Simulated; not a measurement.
# Sr2Sn2Ag2Ge2Cd2, a composed functional: a self-consistent calculation at fixed positions

Program: an electronic-structure code (development build), plane waves with its own PAW datasets. The cell is a stack of two films. It was generated, and needn't be a real material.

## Input

Lengths are in Å, energies in eV and positions fractional. Keys for the starting density, mixing and convergence are left out.

```yaml
crystal:
  lattice:
    - [4.72117, 0.022766, 0.004999]
    - [2.391562, 6.345263, 0.044257]
    - [0.010084, 0.061899, 9.430098]
  atoms:
    - { symbol: Sr, position: [0.093346, 0.541336, 0.315719] }
    - { symbol: Sn, position: [0.553751, 0.597093, 0.047103] }
    - { symbol: Sn, position: [0.63864, 0.147548, 0.148889] }
    - { symbol: Ag, position: [0.306567, 0.929056, 0.218468] }
    - { symbol: Ag, position: [0.775699, 0.078022, 0.450714] }
    - { symbol: Sr, position: [0.592968, 0.213297, 0.755439] }
    - { symbol: Ge, position: [0.940886, 0.517234, 0.904671] }
    - { symbol: Ge, position: [0.255014, 0.862399, 0.560747] }
    - { symbol: Cd, position: [0.89646, 0.634813, 0.632816] }
    - { symbol: Cd, position: [0.32539, 0.807318, 0.837574] }
kpoints:
  mp_grid: { grid: [4, 3, 2], shift: [0.0, 0.0, 0.0] }
magnetization:
  spin_polarized: false
scf:
  occupations: { method: fermi_dirac, width: 0.0668 }
  lower_state_search: "off"
hamiltonian:
  pseudopotentials: { kind: paw }
  xc: { exchange: b88, correlation: lda }
basis:
  ecutwfc: 420
```

## Result

- Free energy: -60063.4885 eV per cell, -6006.3488 eV per atom (its zero depends on the PAW datasets)
- Energy extrapolated to zero smearing: -60063.4484 eV per cell
- Valence electrons: 154
- k-points at the start of the run: 14
- Spin: not polarised

Electrons near each atom are the smooth valence density's integral over a sphere (radii in Å: Sr 1.40, Sn 1.40, Ag 1.40, Ge 1.40, Cd 1.40). The spheres may overlap, only waves up to 11 Å⁻¹ are summed, and the values aren't ionic charges.

| Atom | Electrons |
|---|---|
| Sr 1 | 8.00 |
| Sn 2 | 12.75 |
| Sn 3 | 12.28 |
| Ag 4 | 18.13 |
| Ag 5 | 18.12 |
| Sr 6 | 8.00 |
| Ge 7 | 13.23 |
| Ge 8 | 12.92 |
| Cd 9 | 18.84 |
| Cd 10 | 18.96 |

Long-wave Fourier components of the smooth valence density, as its integral over the cell times exp(-iG·r), in electrons:

| h k l | d, Å | Re | Im |
|---|---|---|---|
| 0 0 1 | 9.430 | -0.88 | 5.96 |
| 0 1 0 | 6.333 | 12.2 | 32.3 |
| 0 1 1 | 5.290 | -39.1 | -20.1 |
| 0 1 -1 | 5.226 | 0.29 | 21.7 |
| 0 0 2 | 4.715 | -3.56 | -6.96 |
| 1 1 0 | 4.438 | 9.75 | -10.1 |
| 1 0 0 | 4.410 | -3.73 | 0.32 |
| 1 1 1 | 4.026 | 4.78 | -28.9 |
| 1 1 -1 | 4.005 | -5.55 | -14.2 |
| 1 0 -1 | 3.999 | -19.9 | -19.4 |
| 1 0 1 | 3.990 | -23.4 | 4.05 |
| 0 1 2 | 3.806 | -3.08 | -3.85 |
| 0 1 -2 | 3.758 | -12.5 | 1.76 |
| 1 1 2 | 3.242 | 8.17 | 9.04 |

This state isn't known to be the ground state.
